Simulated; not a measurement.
# PrCu, r2SCAN: a self-consistent calculation at fixed positions

Program: an electronic-structure code (development build), plane waves with its own PAW datasets. The cell is a known structure type with other elements put in, then strained and with its atoms displaced. It was generated, and needn't be a real material.

## Input

Lengths are in Å, energies in eV and positions fractional. Keys for the starting density, mixing and convergence are left out.

```yaml
crystal:
  lattice:
    - [3.460121, 0.017048, 0.028411]
    - [0.017048, 3.439921, -0.022104]
    - [0.028411, -0.022104, 3.47498]
  atoms:
    - { symbol: Pr, position: [0.37363, 0.42858, 0.526276] }
    - { symbol: Cu, position: [0.871029, 0.993193, 0.900359] }
kpoints:
  mp_grid: { grid: [5, 5, 5], shift: [0.0, 0.5, 0.0] }
magnetization:
  spin_polarized: false
scf:
  occupations: { method: gaussian, width: 0.2528 }
  lower_state_search: standard
hamiltonian:
  pseudopotentials: { kind: paw }
  xc: r2scan
basis:
  ecutwfc: 500
```

## Result

- Free energy: -13578.4893 eV per cell, -6789.2446 eV per atom (its zero depends on the PAW datasets)
- Energy extrapolated to zero smearing: -13578.3806 eV per cell
- Valence electrons: 32
- k-points at the start of the run: 63
- Spin: not polarised

Electrons near each atom are the smooth valence density's integral over a sphere (radii in Å: Pr 1.40, Cu 1.40). The spheres may overlap, only waves up to 11 Å⁻¹ are summed, and the values aren't ionic charges.

| Atom | Electrons |
|---|---|
| Pr 1 | 10.57 |
| Cu 2 | 18.68 |

Long-wave Fourier components of the smooth valence density, as the integral over the cell of the density times exp(-iG·r), in electrons:

| h k l | d, Å | Re | Im |
|---|---|---|---|
| 0 0 1 | 3.474 | 5.95 | 10.2 |
| 1 0 0 | 3.460 | 6.01 | 6.47 |
| 0 1 0 | 3.440 | 9.49 | -2.24 |
| 1 0 1 | 2.472 | 4.98 | 15.4 |
| 0 1 -1 | 2.460 | 14.1 | -4.97 |
| 1 1 0 | 2.452 | 9.87 | 13.6 |
| 1 0 -1 | 2.432 | 15.0 | 5.53 |
| 0 1 1 | 2.429 | 13.9 | 9.14 |
| 1 -1 0 | 2.427 | 13.0 | 10.3 |
| 1 -1 1 | 2.009 | -0.53 | 10.7 |
| 1 1 1 | 2.005 | -0.16 | 9.05 |
| 1 1 -1 | 2.001 | 10.6 | 0.04 |
| 1 -1 -1 | 1.971 | 8.97 | 0.40 |
| 0 0 2 | 1.737 | 4.35 | 9.07 |

This state isn't known to be the ground state. Spin polarisation was switched off, and a magnetic state may lie much lower.
